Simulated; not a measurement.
# Na4ZnBi2, HSE06: a self-consistent calculation at fixed positions

Program: an electronic-structure code (development build), plane waves with its own PAW datasets. The cell is a known structure type with other elements put in, at an estimated volume. It was generated, and needn't be a real material.

## Input

Lengths are in Å, energies in eV and positions fractional. Keys for the starting density, mixing and convergence are left out.

```yaml
crystal:
  lattice:
    - [5.195724, 0.0, 0.0]
    - [-2.597862, 4.499634, 0.0]
    - [0.0, -2.999752, 8.800288]
  atoms:
    - { symbol: Na, position: [0.2075, 0.415, 0.6225] }
    - { symbol: Na, position: [0.7925, 0.585, 0.3775] }
    - { symbol: Zn, position: [0.0, 0.0, 0.0] }
    - { symbol: Bi, position: [0.0933, 0.1866, 0.2799] }
    - { symbol: Bi, position: [0.9067, 0.8134, 0.7201] }
    - { symbol: Na, position: [0.4019, 0.8038, 0.2057] }
    - { symbol: Na, position: [0.5981, 0.1962, 0.7943] }
kpoints:
  mp_grid: { grid: [2, 3, 1], shift: [0, 0, 0] }
magnetization:
  spin_polarized: false
scf:
  occupations: { method: fermi_dirac, width: 0.0828 }
hamiltonian:
  pseudopotentials: { kind: paw }
  xc: hse06
basis:
  ecutwfc: 420
```

## Result

The hybrid ran on the mesh above. Its free energy and density were then corrected to a 4×4×2 mesh, by adding the change that a PBE run showed between the two meshes.

- Free energy: -34067.7732 eV per cell, -4866.8247 eV per atom (its zero depends on the PAW datasets)
- Valence electrons: 78
- k-points at the start of the run: 4
- Spin: not polarised

Electrons near each atom are the smooth valence density's integral over a sphere (radii in Å: Na 1.40, Zn 1.40, Bi 1.40). The spheres may overlap, only waves up to 11 Å⁻¹ are summed, and the values aren't ionic charges.

| Atom | Electrons |
|---|---|
| Na 1 | 8.31 |
| Na 2 | 8.31 |
| Zn 3 | 11.30 |
| Bi 4 | 13.10 |
| Bi 5 | 13.10 |
| Na 6 | 8.29 |
| Na 7 | 8.29 |

Long-wave Fourier components of the smooth valence density, as its integral over the cell times exp(-iG·r), in electrons:

| h k l | d, Å | Re | Im |
|---|---|---|---|
| 0 0 1 | 8.800 | -1.39 | 0.00 |
| 0 1 -1 | 4.436 | 20.1 | 0.00 |
| 1 0 0 | 4.436 | 20.1 | 0.00 |
| 1 -1 0 | 4.436 | 20.1 | 0.00 |
| 0 0 2 | 4.400 | -23.2 | 0.00 |
| 1 0 -1 | 4.259 | 10.3 | 0.00 |
| 1 -1 1 | 4.259 | 10.3 | 0.00 |
| 0 1 0 | 4.259 | 10.3 | 0.00 |
| 1 0 1 | 3.718 | -8.54 | 0.00 |
| 1 -1 -1 | 3.718 | -8.54 | 0.00 |
| 0 1 -2 | 3.718 | -8.54 | 0.00 |
| 1 0 -2 | 3.425 | 18.8 | 0.00 |
| 1 -1 2 | 3.425 | 18.8 | 0.00 |
| 0 1 1 | 3.425 | 18.8 | 0.00 |

This state isn't known to be the ground state.
